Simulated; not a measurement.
# Ho2Li2, PBE +U: a self-consistent calculation at fixed positions

Program: an electronic-structure code (development build), plane waves with its own PAW datasets. The cell is a known structure type with other elements put in, at an estimated volume. It was generated, and needn't be a real material.

## Input

Lengths are in Å, energies in eV and positions fractional. Keys for the starting density, mixing and convergence are left out.

```yaml
crystal:
  lattice:
    - [0.0, 5.34658536, 5.34658536]
    - [2.67329268, 0.0, 2.67329268]
    - [2.67329268, 2.67329268, 0.0]
  atoms:
    - { symbol: Ho, position: [0.0, 0.0, 0.0], spin: 4.0 }
    - { symbol: Ho, position: [0.5, 0.0, 0.0], spin: 4.0 }
    - { symbol: Li, position: [0.25, 0.5, 0.5] }
    - { symbol: Li, position: [0.75, 0.5, 0.5] }
kpoints:
  mp_grid: { grid: [3, 6, 6], shift: [0.5, 0.0, 0.0] }
magnetization:
  spin_polarized: true
scf:
  occupations: { method: gaussian, width: 0.191 }
hamiltonian:
  pseudopotentials: { kind: paw }
  xc: pbe
  hubbard:
    projectors: all-electron-ortho-atomic
    sites: [{ species: Ho, l: f, u_eff: 5.33 }]
basis:
  ecutwfc: 420
```

## Result

- Free energy: -23043.4326 eV per cell, -5760.8582 eV per atom (its zero depends on the PAW datasets)
- Energy extrapolated to zero smearing: -23043.4008 eV per cell
- Valence electrons: 48
- k-points at the start of the run: 56 (the crystal's symmetry wasn't imposed)
- Spin: collinear
- Total spin moment of the cell: about 11.0 μB

Electrons near each atom are the smooth valence density's integral over a sphere (radii in Å: Ho 1.40, Li 1.40). The spheres may overlap, only waves up to 11 Å⁻¹ are summed, and the values aren't ionic charges. The spin moments are the program's own, from other spheres that don't overlap.

| Atom | Electrons | Spin moment, μB |
|---|---|---|
| Ho 1 | 18.90 | 4.36 |
| Ho 2 | 18.90 | 4.36 |
| Li 3 | 3.16 | 0.28 |
| Li 4 | 3.16 | 0.28 |

Long-wave Fourier components of the smooth valence density, as its integral over the cell times exp(-iG·r), in electrons:

| h k l | d, Å | Re | Im |
|---|---|---|---|
| 0 1 0 | 3.087 | 23.5 | 0.00 |
| 2 0 0 | 3.087 | 23.5 | 0.00 |
| 2 1 1 | 3.087 | 23.5 | 0.00 |
| 0 0 1 | 3.087 | 23.5 | 0.00 |
| 0 1 1 | 2.673 | 27.8 | 0.00 |
| 2 0 1 | 2.673 | 27.8 | 0.00 |
| 2 1 0 | 2.673 | 27.8 | 0.00 |
| 2 -1 0 | 1.890 | 20.1 | 0.00 |
| 0 1 -1 | 1.890 | 20.1 | 0.00 |
| 2 0 -1 | 1.890 | 20.1 | 0.00 |
| 2 2 1 | 1.890 | 20.1 | 0.00 |
| 4 1 1 | 1.890 | 20.1 | 0.00 |
| 2 1 2 | 1.890 | 20.1 | 0.00 |
| 0 2 1 | 1.612 | 10.9 | 0.00 |

This state isn't known to be the ground state. An open f shell has many self-consistent states, and a run often ends in a higher one.
